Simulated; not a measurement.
# FeAlIr2Ga2, PBE: a self-consistent calculation at fixed positions

Program: an electronic-structure code (development build), plane waves with its own PAW datasets. The cell is a stack of two films. It was generated, and needn't be a real material.

## Input

Lengths are in Å, energies in eV and positions fractional. Keys for the starting density, mixing and convergence are left out.

```yaml
crystal:
  lattice:
    - [3.586074, -0.010725, -0.006135]
    - [-0.008861, 2.967656, -0.002058]
    - [-0.013828, -0.005614, 8.064369]
  atoms:
    - { symbol: Fe, position: [0.656004, 0.481054, 0.234583] }
    - { symbol: Al, position: [0.23154, 0.006168, 0.054884] }
    - { symbol: Ir, position: [0.148836, 0.926197, 0.513956] }
    - { symbol: Ir, position: [0.695537, 0.007914, 0.824502] }
    - { symbol: Ga, position: [0.734763, 0.418668, 0.517327] }
    - { symbol: Ga, position: [0.164983, 0.494739, 0.839757] }
kpoints:
  mp_grid: { grid: [5, 6, 3], shift: [0.5, 0.5, 0.0] }
magnetization:
  spin_polarized: false
scf:
  occupations: { method: fermi_dirac }
  lower_state_search: "off"
hamiltonian:
  pseudopotentials: { kind: paw }
  xc: pbe
basis:
  ecutwfc: 420
```

## Result

- Free energy: -36449.1670 eV per cell, -6074.8612 eV per atom (its zero depends on the PAW datasets)
- Energy extrapolated to zero smearing: -36449.0537 eV per cell
- Valence electrons: 79
- k-points at the start of the run: 45
- Spin: not polarised

Electrons near each atom are the smooth valence density's integral over a sphere (radii in Å: Fe 1.40, Al 1.40, Ir 1.40, Ga 1.40). The spheres may overlap, only waves up to 11 Å⁻¹ are summed, and the values aren't ionic charges.

| Atom | Electrons |
|---|---|
| Fe 1 | 15.41 |
| Al 2 | 2.56 |
| Ir 3 | 16.52 |
| Ir 4 | 16.51 |
| Ga 5 | 13.60 |
| Ga 6 | 13.36 |

Long-wave Fourier components of the smooth valence density, as its integral over the cell times exp(-iG·r), in electrons:

| h k l | d, Å | Re | Im |
|---|---|---|---|
| 0 0 1 | 8.064 | -10.4 | 11.1 |
| 0 0 2 | 4.032 | -1.29 | 11.8 |
| 1 0 0 | 3.586 | 0.26 | 12.4 |
| 1 0 -1 | 3.281 | -12.4 | -8.23 |
| 1 0 1 | 3.272 | 1.98 | 7.77 |
| 0 1 0 | 2.968 | -8.91 | -2.17 |
| 0 1 -1 | 2.786 | -1.33 | -11.9 |
| 0 1 1 | 2.784 | -2.42 | 11.1 |
| 0 0 3 | 2.688 | -36.7 | 14.8 |
| 1 0 -2 | 2.684 | 8.21 | -11.3 |
| 1 0 2 | 2.675 | 12.1 | -7.38 |
| 0 1 -2 | 2.392 | 8.37 | -0.09 |
| 0 1 2 | 2.389 | 8.58 | 2.21 |
| 1 -1 0 | 2.293 | -3.94 | -9.17 |

This state isn't known to be the ground state.
